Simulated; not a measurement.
# Fe2Ge4, LDA: a self-consistent calculation at fixed positions

Program: an electronic-structure code (development build), plane waves with its own PAW datasets. The cell is a known structure type with other elements put in, then strained and with its atoms displaced. It was generated, and needn't be a real material.

## Input

Lengths are in Å, energies in eV and positions fractional. Keys for the starting density, mixing and convergence are left out.

```yaml
crystal:
  lattice:
    - [5.221376, 0.064277, 0.123269]
    - [0.072044, 5.997686, -0.1031]
    - [0.067571, -0.050422, 2.836795]
  atoms:
    - { symbol: Fe, position: [0.004728, 0.001205, 0.003863], spin: 4.0 }
    - { symbol: Fe, position: [0.501984, 0.49956, 0.508607], spin: 4.0 }
    - { symbol: Ge, position: [0.184434, 0.351766, 0.993626], spin: 0.0 }
    - { symbol: Ge, position: [0.815345, 0.643548, 0.013839], spin: 0.0 }
    - { symbol: Ge, position: [0.311775, 0.857289, 0.520904], spin: 0.0 }
    - { symbol: Ge, position: [0.692283, 0.145792, 0.50313], spin: 0.0 }
kpoints:
  mp_grid: { grid: [4, 3, 6], shift: [0.5, 0.5, 0.5] }
magnetization:
  spin_polarized: true
scf:
  occupations: { method: gaussian, width: 0.2678 }
hamiltonian:
  pseudopotentials: { kind: paw }
  xc: lda
basis:
  ecutwfc: 420
```

## Result

- Free energy: -25702.5274 eV per cell, -4283.7546 eV per atom (its zero depends on the PAW datasets)
- Energy extrapolated to zero smearing: -25702.4396 eV per cell
- Valence electrons: 88
- k-points at the start of the run: 36
- Spin: collinear
- Total spin moment of the cell: about 0.2 μB

Electrons near each atom are the smooth valence density's integral over a sphere (radii in Å: Fe 1.40, Ge 1.40). The spheres may overlap, only waves up to 11 Å⁻¹ are summed, and the values aren't ionic charges. The spin moments are the program's own, from other spheres that don't overlap.

| Atom | Electrons | Spin moment, μB |
|---|---|---|
| Fe 1 | 16.41 | -0.23 |
| Fe 2 | 16.29 | 0.49 |
| Ge 3 | 13.17 | -0.01 |
| Ge 4 | 13.15 | -0.01 |
| Ge 5 | 13.22 | 0.00 |
| Ge 6 | 13.19 | 0.00 |

Long-wave Fourier components of the smooth valence density, as its integral over the cell times exp(-iG·r), in electrons:

| h k l | d, Å | Re | Im |
|---|---|---|---|
| 0 1 0 | 5.993 | 0.20 | -0.53 |
| 1 0 0 | 5.216 | 0.81 | -0.13 |
| 1 1 0 | 3.985 | 16.1 | -1.21 |
| 1 -1 0 | 3.886 | 15.7 | -0.58 |
| 0 2 0 | 2.997 | 13.3 | -0.17 |
| 0 0 1 | 2.833 | 0.08 | 1.31 |
| 1 2 0 | 2.628 | 31.6 | -0.56 |
| 2 0 0 | 2.608 | -4.11 | -0.59 |
| 0 1 -1 | 2.598 | -0.71 | -0.34 |
| 1 -2 0 | 2.570 | -31.7 | 0.45 |
| 1 0 1 | 2.541 | 35.9 | -2.08 |
| 0 1 1 | 2.527 | -0.53 | 0.20 |
| 1 0 -1 | 2.441 | 31.1 | 0.82 |
| 2 1 0 | 2.414 | -19.4 | 0.10 |

This state isn't known to be the ground state.
